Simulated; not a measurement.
# Sc6Ge6Ru4, a composed functional: a self-consistent calculation at fixed positions

Program: an electronic-structure code (development build), plane waves with its own PAW datasets. The cell is a slab in vacuum. It was generated, and needn't be a real material.

## Input

Lengths are in Å, energies in eV and positions fractional. Keys for the starting density, mixing and convergence are left out.

```yaml
crystal:
  lattice:
    - [5.372357, 0.0, 0.0]
    - [0.327929, 12.815822, 0.0]
    - [0.0, 0.0, 20.17710571]
  atoms:
    - { symbol: Sc, position: [0.608448, 0.749301, 0.47799059] }
    - { symbol: Sc, position: [0.07979, 0.244392, 0.52536594] }
    - { symbol: Ge, position: [0.103586, 0.752742, 0.5283447] }
    - { symbol: Ge, position: [0.613382, 0.251432, 0.47563111] }
    - { symbol: Ge, position: [0.664891, 0.966983, 0.47515426] }
    - { symbol: Ge, position: [0.064335, 0.460524, 0.52068896] }
    - { symbol: Ge, position: [0.079573, 0.034744, 0.52501226] }
    - { symbol: Ge, position: [0.630963, 0.546469, 0.47894292] }
    - { symbol: Sc, position: [0.123933, 0.883749, 0.42623277] }
    - { symbol: Sc, position: [0.577146, 0.384447, 0.57303028] }
    - { symbol: Sc, position: [0.59173, 0.113005, 0.57873046] }
    - { symbol: Sc, position: [0.131634, 0.609903, 0.42126954] }
    - { symbol: Ru, position: [0.37118, 0.904096, 0.5618859] }
    - { symbol: Ru, position: [0.366497, 0.406733, 0.45388869] }
    - { symbol: Ru, position: [0.385215, 0.091861, 0.44927019] }
    - { symbol: Ru, position: [0.379796, 0.591127, 0.56252995] }
kpoints:
  mp_grid: { grid: [4, 2, 1], shift: [0.5, 0.5, 0.0] }
magnetization:
  spin_polarized: false
scf:
  occupations: { method: fermi_dirac }
  lower_state_search: "off"
hamiltonian:
  pseudopotentials: { kind: paw }
  xc: { exchange: { rpw86: 0.41, b88: 0.59 }, correlation: pbe }
efield:
  axis: 3
  dipole_correction: true
  amplitude: -0.025
basis:
  ecutwfc: 420
```

## Result

- Free energy: -62382.7116 eV per cell, -3898.9195 eV per atom (its zero depends on the PAW datasets)
- Energy extrapolated to zero smearing: -62382.4101 eV per cell
- Valence electrons: 214
- k-points at the start of the run: 4
- Spin: not polarised

Electrons near each atom are the smooth valence density's integral over a sphere (radii in Å: Sc 1.40, Ge 1.40, Ru 1.40). The spheres may overlap, only waves up to 11 Å⁻¹ are summed, and the values aren't ionic charges.

| Atom | Electrons |
|---|---|
| Sc 1 | 9.55 |
| Sc 2 | 9.56 |
| Ge 3 | 13.03 |
| Ge 4 | 13.24 |
| Ge 5 | 13.36 |
| Ge 6 | 13.34 |
| Ge 7 | 13.31 |
| Ge 8 | 13.46 |
| Sc 9 | 9.47 |
| Sc 10 | 9.59 |
| Sc 11 | 9.47 |
| Sc 12 | 9.41 |
| Ru 13 | 15.13 |
| Ru 14 | 15.41 |
| Ru 15 | 15.32 |
| Ru 16 | 15.20 |

Long-wave Fourier components of the smooth valence density, as its integral over the cell times exp(-iG·r), in electrons:

| h k l | d, Å | Re | Im |
|---|---|---|---|
| 0 0 1 | 20.177 | -201 | 3.10 |
| 0 1 0 | 12.816 | 0.47 | 0.45 |
| 0 1 1 | 10.818 | 0.99 | 0.31 |
| 0 1 -1 | 10.818 | -1.56 | -0.17 |
| 0 0 2 | 10.089 | 167 | -5.04 |
| 0 1 2 | 7.927 | -1.23 | -1.73 |
| 0 1 -2 | 7.927 | 0.76 | -1.21 |
| 0 0 3 | 6.726 | -121 | 5.10 |
| 0 2 0 | 6.408 | 27.9 | -0.66 |
| 0 2 1 | 6.107 | -26.3 | 0.52 |
| 0 2 -1 | 6.107 | -25.6 | 0.06 |
| 0 1 3 | 5.955 | -0.47 | 3.22 |
| 0 1 -3 | 5.955 | 2.39 | 3.28 |
| 0 2 2 | 5.409 | 21.2 | 0.45 |

This state isn't known to be the ground state.
